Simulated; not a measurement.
# Cu2Al2O4, PBE: a self-consistent calculation at fixed positions

Program: an electronic-structure code (development build), plane waves with its own PAW datasets. The cell matches entry 9008313 of the Crystallography Open Database, at 1.036 times its volume per atom.

## Input

Lengths are in Å, energies in eV and positions fractional. Keys for the starting density, mixing and convergence are left out.

```yaml
crystal:
  lattice:
    - [1.445875, 2.504329, 0.0]
    - [-1.445875, 2.504329, 0.0]
    - [0.0, 0.0, 11.426359]
  atoms:
    - { symbol: Cu, position: [0.33333, 0.33334, 0.25], spin: 1, spin_axis: [-0.49727, -0.14388, -0.85559] }
    - { symbol: Cu, position: [0.66666, 0.66667, 0.75], spin: 1, spin_axis: [-0.38996, 0.87867, 0.27546] }
    - { symbol: Al, position: [0.0, 0.0, 0.0] }
    - { symbol: Al, position: [0.0, 0.0, 0.5] }
    - { symbol: O, position: [0.33333, 0.33334, 0.0859] }
    - { symbol: O, position: [0.66666, 0.66667, 0.5859] }
    - { symbol: O, position: [0.33333, 0.33334, 0.4141] }
    - { symbol: O, position: [0.66667, 0.66667, 0.9141] }
kpoints:
  mp_grid: { grid: [7, 7, 2], shift: [0.0, 0.0, 0.0] }
magnetization:
  noncollinear: true
  spin_orbit: false
scf:
  occupations: { method: fermi_dirac }
hamiltonian:
  pseudopotentials: { kind: paw }
  xc: pbe
basis:
  ecutwfc: 420
```

## Result

- Free energy: -16601.5608 eV per cell, -2075.1951 eV per atom (its zero depends on the PAW datasets)
- Energy extrapolated to zero smearing: -16601.5607 eV per cell
- Valence electrons: 68
- k-points at the start of the run: 16
- Spin: spinor wavefunctions, with every site's spin moment under 0.01 μB

Electrons near each atom are the smooth valence density's integral over a sphere (radii in Å: Cu 1.40, Al 1.40, O 0.95). The spheres may overlap, only waves up to 11 Å⁻¹ are summed, and the values aren't ionic charges.

| Atom | Electrons |
|---|---|
| Cu 1 | 18.88 |
| Cu 2 | 18.88 |
| Al 3 | 3.62 |
| Al 4 | 3.62 |
| O 5 | 5.85 |
| O 6 | 5.85 |
| O 7 | 5.85 |
| O 8 | 5.85 |

Long-wave Fourier components of the smooth valence density, as its integral over the cell times exp(-iG·r), in electrons:

| h k l | d, Å | Re | Im |
|---|---|---|---|
| 0 0 2 | 5.713 | -20.7 | 0.00 |
| 0 0 4 | 2.857 | 19.7 | 0.00 |
| 0 1 0 | 2.504 | -20.8 | 0.00 |
| 1 0 0 | 2.504 | -20.8 | 0.00 |
| 1 1 0 | 2.504 | -20.8 | 0.00 |
| 0 1 1 | 2.446 | -29.4 | 0.00 |
| 0 1 -1 | 2.446 | 29.4 | 0.00 |
| 1 0 1 | 2.446 | -29.4 | 0.00 |
| 1 0 -1 | 2.446 | 29.4 | 0.00 |
| 1 1 1 | 2.446 | 29.4 | 0.00 |
| 1 1 -1 | 2.446 | -29.4 | 0.00 |
| 0 1 2 | 2.294 | 9.19 | 0.00 |
| 0 1 -2 | 2.294 | 9.19 | 0.00 |
| 1 0 2 | 2.294 | 9.19 | 0.00 |

This state isn't known to be the ground state.
